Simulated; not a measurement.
# CsHg3Pb, PBE: a self-consistent calculation at fixed positions

Program: an electronic-structure code (development build), plane waves with its own PAW datasets. The cell is a known structure type with other elements put in, then strained and with its atoms displaced. It was generated, and needn't be a real material.

## Input

Lengths are in Å, energies in eV and positions fractional. Keys for the starting density, mixing and convergence are left out.

```yaml
crystal:
  lattice:
    - [5.458074, -0.026096, 0.007953]
    - [-0.026096, 5.467251, 0.000832]
    - [0.007953, 0.000832, 5.439303]
  atoms:
    - { symbol: Cs, position: [0.482331, 0.49355, 0.479308] }
    - { symbol: Hg, position: [0.53798, 0.051495, 0.020288] }
    - { symbol: Hg, position: [0.974277, 0.523897, 0.957539] }
    - { symbol: Hg, position: [0.93483, 0.989669, 0.508966] }
    - { symbol: Pb, position: [0.011172, 0.995305, 0.014883] }
kpoints:
  mp_grid: { grid: [4, 4, 4], shift: [0.5, 0.5, 0.0] }
magnetization:
  spin_polarized: false
scf:
  occupations: { method: gaussian, width: 0.0317 }
  lower_state_search: "off"
hamiltonian:
  pseudopotentials: { kind: paw }
  xc: pbe
basis:
  ecutwfc: 420
```

## Result

- Free energy: -59016.2706 eV per cell, -11803.2541 eV per atom (its zero depends on the PAW datasets)
- Energy extrapolated to zero smearing: -59016.2701 eV per cell
- Valence electrons: 83
- k-points at the start of the run: 32
- Spin: not polarised

Electrons near each atom are the smooth valence density's integral over a sphere (radii in Å: Cs 1.40, Hg 1.40, Pb 1.40). The spheres may overlap, only waves up to 11 Å⁻¹ are summed, and the values aren't ionic charges.

| Atom | Electrons |
|---|---|
| Cs 1 | 6.69 |
| Hg 2 | 18.68 |
| Hg 3 | 18.68 |
| Hg 4 | 18.64 |
| Pb 5 | 12.35 |

Long-wave Fourier components of the smooth valence density, as its integral over the cell times exp(-iG·r), in electrons:

| h k l | d, Å | Re | Im |
|---|---|---|---|
| 0 1 0 | 5.467 | 21.5 | -1.72 |
| 1 0 0 | 5.458 | 21.1 | 12.1 |
| 0 0 1 | 5.439 | 21.7 | 1.46 |
| 1 -1 0 | 3.881 | -1.20 | -1.44 |
| 1 0 1 | 3.858 | -0.76 | 5.89 |
| 0 1 1 | 3.857 | -2.53 | -8.22 |
| 0 1 -1 | 3.855 | -0.05 | 2.07 |
| 1 0 -1 | 3.847 | 0.52 | -6.48 |
| 1 1 0 | 3.844 | -0.48 | 14.8 |
| 1 -1 1 | 3.162 | -32.0 | -12.5 |
| 1 -1 -1 | 3.157 | -33.1 | -8.29 |
| 1 1 1 | 3.143 | -29.7 | -2.54 |
| 1 1 -1 | 3.136 | -30.9 | 2.51 |
| 0 2 0 | 2.733 | 40.6 | -8.24 |

This state isn't known to be the ground state.
